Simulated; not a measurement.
# S2Au3Cs, r2SCAN: a self-consistent calculation at fixed positions

Program: an electronic-structure code (development build), plane waves with its own PAW datasets. The cell is a known structure type with other elements put in, at an estimated volume, with no exact symmetry. It was generated, and needn't be a real material.

## Input

Lengths are in Å, energies in eV and positions fractional. Keys for the starting density, mixing and convergence are left out.

```yaml
crystal:
  lattice:
    - [6.02045432, -0.09996017, 0.07208693]
    - [-3.09679499, 5.38016631, 0.04392659]
    - [0.05914097, 0.07575737, 5.32577114]
  atoms:
    - { symbol: S, position: [0.657812, 0.340437, 0.291217] }
    - { symbol: S, position: [0.335565, 0.67214, 0.712794] }
    - { symbol: Au, position: [0.517855, 0.00391, 0.003209] }
    - { symbol: Au, position: [0.97644, 0.478483, 0.0124] }
    - { symbol: Au, position: [0.501571, 0.510876, 0.989434] }
    - { symbol: Cs, position: [0.008831, 0.018088, 0.501346] }
kpoints:
  mp_grid: { grid: [4, 4, 4], shift: [0.5, 0.0, 0.0] }
magnetization:
  spin_polarized: false
scf:
  occupations: { method: fermi_dirac, width: 0.0167 }
  lower_state_search: "off"
hamiltonian:
  pseudopotentials: { kind: paw }
  xc: r2scan
basis:
  ecutwfc: 500
```

## Result

- Free energy: -46991.1573 eV per cell, -7831.8595 eV per atom (its zero depends on the PAW datasets)
- Energy extrapolated to zero smearing: -46991.1573 eV per cell
- Valence electrons: 78
- k-points at the start of the run: 32
- Spin: not polarised

Electrons near each atom are the smooth valence density's integral over a sphere (radii in Å: S 1.32, Au 1.40, Cs 1.40). The spheres may overlap, only waves up to 11 Å⁻¹ are summed, and the values aren't ionic charges.

| Atom | Electrons |
|---|---|
| S 1 | 5.62 |
| S 2 | 5.50 |
| Au 3 | 17.90 |
| Au 4 | 18.06 |
| Au 5 | 17.97 |
| Cs 6 | 6.67 |

Long-wave Fourier components of the smooth valence density, as the integral over the cell of the density times exp(-iG·r), in electrons:

| h k l | d, Å | Re | Im |
|---|---|---|---|
| 0 1 0 | 5.326 | -14.6 | -1.97 |
| 0 0 1 | 5.323 | 39.9 | -0.43 |
| 1 -1 0 | 5.315 | -14.4 | 2.25 |
| 1 0 0 | 5.166 | -15.0 | 3.87 |
| 0 1 1 | 3.822 | -23.3 | -0.60 |
| 1 0 1 | 3.773 | -11.3 | 2.35 |
| 1 -1 1 | 3.773 | -23.3 | 3.66 |
| 1 -1 -1 | 3.750 | -11.2 | -0.21 |
| 0 1 -1 | 3.710 | -10.8 | -0.87 |
| 1 0 -1 | 3.644 | -22.5 | 5.37 |
| 1 -2 0 | 3.104 | -3.54 | -1.16 |
| 1 1 0 | 3.014 | -3.15 | -3.21 |
| 2 -1 0 | 3.008 | -3.74 | -4.37 |
| 1 -2 -1 | 2.697 | -14.2 | -1.17 |

This state isn't known to be the ground state.
